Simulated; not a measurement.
# Sr2Ti2O6, r2SCAN +U: a self-consistent calculation at fixed positions

Program: an electronic-structure code (development build), plane waves with its own PAW datasets. The cell is a known structure type with other elements put in, at an estimated volume. It was generated, and needn't be a real material.

## Input

Lengths are in Å, energies in eV and positions fractional. Keys for the starting density, mixing and convergence are left out.

```yaml
crystal:
  lattice:
    - [3.88443659, 0.0, 0.0]
    - [0.01064349, 3.88441769, 0.0]
    - [0.02128698, 0.02122927, 7.76881547]
  atoms:
    - { symbol: Sr, position: [0.0, 0.0, 0.0] }
    - { symbol: Sr, position: [0.0, 0.0, 0.5] }
    - { symbol: Ti, position: [0.4847, 0.4847, 0.24235] }
    - { symbol: Ti, position: [0.4847, 0.4847, 0.74235] }
    - { symbol: O, position: [0.5088, 0.5088, 0.00915] }
    - { symbol: O, position: [0.5088, 0.5088, 0.50915] }
    - { symbol: O, position: [0.0183, 0.5088, 0.2544] }
    - { symbol: O, position: [0.0183, 0.5088, 0.7544] }
    - { symbol: O, position: [0.5088, 0.0183, 0.2544] }
    - { symbol: O, position: [0.5088, 0.0183, 0.7544] }
kpoints:
  mp_grid: { grid: [5, 5, 3], shift: [0.0, 0.0, 0.5] }
magnetization:
  spin_polarized: true
scf:
  occupations: { method: fermi_dirac }
hamiltonian:
  pseudopotentials: { kind: paw }
  xc: r2scan
  hubbard:
    projectors: all-electron-ortho-atomic
    sites: [{ species: Ti, l: d, u_eff: 4.08 }]
basis:
  ecutwfc: 500
```

## Result

- Free energy: -15542.1545 eV per cell, -1554.2154 eV per atom (its zero depends on the PAW datasets)
- Energy extrapolated to zero smearing: -15542.1545 eV per cell
- Valence electrons: 80
- k-points at the start of the run: 24
- Spin: collinear, with every site's spin moment under 0.01 μB

Electrons near each atom are the smooth valence density's integral over a sphere (radii in Å: Sr 1.40, Ti 1.40, O 0.95). The spheres may overlap, only waves up to 11 Å⁻¹ are summed, and the values aren't ionic charges.

| Atom | Electrons |
|---|---|
| Sr 1 | 8.06 |
| Sr 2 | 8.06 |
| Ti 3 | 12.35 |
| Ti 4 | 12.35 |
| O 5 | 5.83 |
| O 6 | 5.83 |
| O 7 | 5.83 |
| O 8 | 5.83 |
| O 9 | 5.83 |
| O 10 | 5.83 |

Long-wave Fourier components of the smooth valence density, as its integral over the cell times exp(-iG·r), in electrons:

| h k l | d, Å | Re | Im |
|---|---|---|---|
| 0 0 2 | 3.884 | -15.1 | -1.69 |
| 1 0 0 | 3.884 | -15.1 | -1.69 |
| 0 1 0 | 3.884 | -15.1 | -1.69 |
| 0 1 2 | 2.751 | 12.9 | 4.60 |
| 1 0 2 | 2.751 | 12.9 | 4.60 |
| 1 1 0 | 2.750 | 12.9 | 4.60 |
| 1 0 -2 | 2.743 | 12.9 | 0.00 |
| 0 1 -2 | 2.743 | 12.9 | 0.00 |
| 1 -1 0 | 2.743 | 12.9 | 0.00 |
| 1 1 2 | 2.249 | 16.4 | -8.03 |
| 1 -1 2 | 2.241 | 16.4 | -2.68 |
| 1 -1 -2 | 2.241 | 16.4 | 2.68 |
| 1 1 -2 | 2.241 | 16.4 | -2.68 |
| 0 0 4 | 1.942 | 30.7 | -0.96 |

This state isn't known to be the ground state.
